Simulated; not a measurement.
# La2, a composed functional with spin-orbit coupling: a self-consistent calculation at fixed positions

Program: an electronic-structure code (development build), plane waves with its own PAW datasets. The cell is strained, with displaced atoms. It was generated, and needn't be a real material.

## Input

Lengths are in Å, energies in eV and positions fractional. Keys for the starting density, mixing and convergence are left out.

```yaml
crystal:
  lattice:
    - [-2.636614, -0.007602, 2.560276]
    - [2.67209, -0.029651, 2.595752]
    - [-0.022049, 5.422846, -0.037253]
  atoms:
    - { symbol: La, position: [0.031399, 0.970434, 0.039614] }
    - { symbol: La, position: [0.461849, 0.492618, 0.513622] }
kpoints:
  mp_grid: { grid: [3, 3, 2], shift: [0, 0, 0] }
magnetization:
  noncollinear: true
  spin_orbit: true
scf:
  occupations: { method: fermi_dirac }
hamiltonian:
  pseudopotentials: { kind: paw_fr }
  xc:
    exchange: hjs_pbesol
    correlation: pbesol
    exx: { coeff: 0.205, omega: 0.177 }
basis:
  ecutwfc: 420
```

## Result

The hybrid ran on the mesh above. Its free energy and density were then corrected to a 5×5×4 mesh, by adding the change that a PBEsol run showed between the two meshes.

- Free energy: -12367.8484 eV per cell, -6183.9242 eV per atom (its zero depends on the PAW datasets)
- Valence electrons: 22
- k-points at the start of the run: 10
- Spin: spinor wavefunctions, with every site's spin moment under 0.01 μB

Electrons near each atom are the smooth valence density's integral over a sphere (radii in Å: La 1.40). The spheres may overlap, only waves up to 11 Å⁻¹ are summed, and the values aren't ionic charges.

| Atom | Electrons |
|---|---|
| La 1 | 8.23 |
| La 2 | 8.23 |

Long-wave Fourier components of the smooth valence density, as its integral over the cell times exp(-iG·r), in electrons:

| h k l | d, Å | Re | Im |
|---|---|---|---|
| 0 0 1 | 5.422 | -0.21 | -1.27 |
| 0 1 0 | 3.723 | -0.08 | 0.73 |
| 1 0 0 | 3.674 | 0.05 | -2.24 |
| 0 1 -1 | 3.092 | 7.79 | 2.27 |
| 1 0 -1 | 3.047 | 7.79 | 1.49 |
| 0 1 1 | 3.047 | 8.00 | -0.41 |
| 1 0 1 | 3.035 | 7.51 | -1.11 |
| 0 0 2 | 2.711 | 6.06 | -2.11 |
| 1 -1 0 | 2.654 | 5.96 | -0.57 |
| 1 1 0 | 2.578 | 5.77 | 0.80 |
| 1 -1 1 | 2.392 | -0.46 | -1.72 |
| 1 -1 -1 | 2.376 | 0.08 | -1.06 |
| 1 1 -1 | 2.341 | 0.11 | -0.35 |
| 1 1 1 | 2.315 | -0.03 | -1.01 |

This state isn't known to be the ground state.
